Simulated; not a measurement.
# HoSn3, PBE: a self-consistent calculation at fixed positions

Program: an electronic-structure code (development build), plane waves with its own PAW datasets. The cell is strained, with displaced atoms. It was generated, and needn't be a real material.

## Input

Lengths are in Å, energies in eV and positions fractional. Keys for the starting density, mixing and convergence are left out.

```yaml
crystal:
  lattice:
    - [4.549208, 0.029981, -0.01586]
    - [0.029981, 4.454388, 0.045241]
    - [-0.01586, 0.045241, 4.582529]
  atoms:
    - { symbol: Ho, position: [0.031926, 0.017781, 0.95737] }
    - { symbol: Sn, position: [0.977926, 0.484754, 0.545632] }
    - { symbol: Sn, position: [0.444245, 0.97439, 0.560385] }
    - { symbol: Sn, position: [0.456205, 0.535502, 0.039436] }
kpoints:
  mp_grid: { grid: [4, 4, 4], shift: [0.5, 0.0, 0.0] }
magnetization:
  spin_polarized: false
scf:
  occupations: { method: fermi_dirac }
  lower_state_search: "off"
hamiltonian:
  pseudopotentials: { kind: paw }
  xc: pbe
basis:
  ecutwfc: 420
```

## Result

- Free energy: -29390.0060 eV per cell, -7347.5015 eV per atom (its zero depends on the PAW datasets)
- Energy extrapolated to zero smearing: -29389.7106 eV per cell
- Valence electrons: 63
- k-points at the start of the run: 32
- Spin: not polarised

Electrons near each atom are the smooth valence density's integral over a sphere (radii in Å: Ho 1.40, Sn 1.40). The spheres may overlap, only waves up to 11 Å⁻¹ are summed, and the values aren't ionic charges.

| Atom | Electrons |
|---|---|
| Ho 1 | 19.25 |
| Sn 2 | 12.36 |
| Sn 3 | 12.42 |
| Sn 4 | 12.35 |

Long-wave Fourier components of the smooth valence density, as its integral over the cell times exp(-iG·r), in electrons:

| h k l | d, Å | Re | Im |
|---|---|---|---|
| 0 0 1 | 4.582 | 6.48 | 8.96 |
| 1 0 0 | 4.549 | 6.81 | -8.54 |
| 0 1 0 | 4.453 | 6.25 | 1.14 |
| 1 0 -1 | 3.240 | 3.68 | -8.72 |
| 0 1 1 | 3.226 | 6.38 | 6.45 |
| 1 0 1 | 3.217 | 5.64 | 1.75 |
| 1 1 0 | 3.204 | 6.19 | -10.2 |
| 0 1 -1 | 3.162 | 5.07 | -6.69 |
| 1 -1 0 | 3.161 | 4.56 | 0.79 |
| 1 1 1 | 2.637 | 33.8 | -1.37 |
| 1 -1 -1 | 2.626 | 29.6 | 6.72 |
| 1 1 -1 | 2.614 | 27.7 | 4.46 |
| 1 -1 1 | 2.579 | 32.5 | 0.87 |
| 0 0 2 | 2.291 | 24.4 | -4.97 |

This state isn't known to be the ground state.
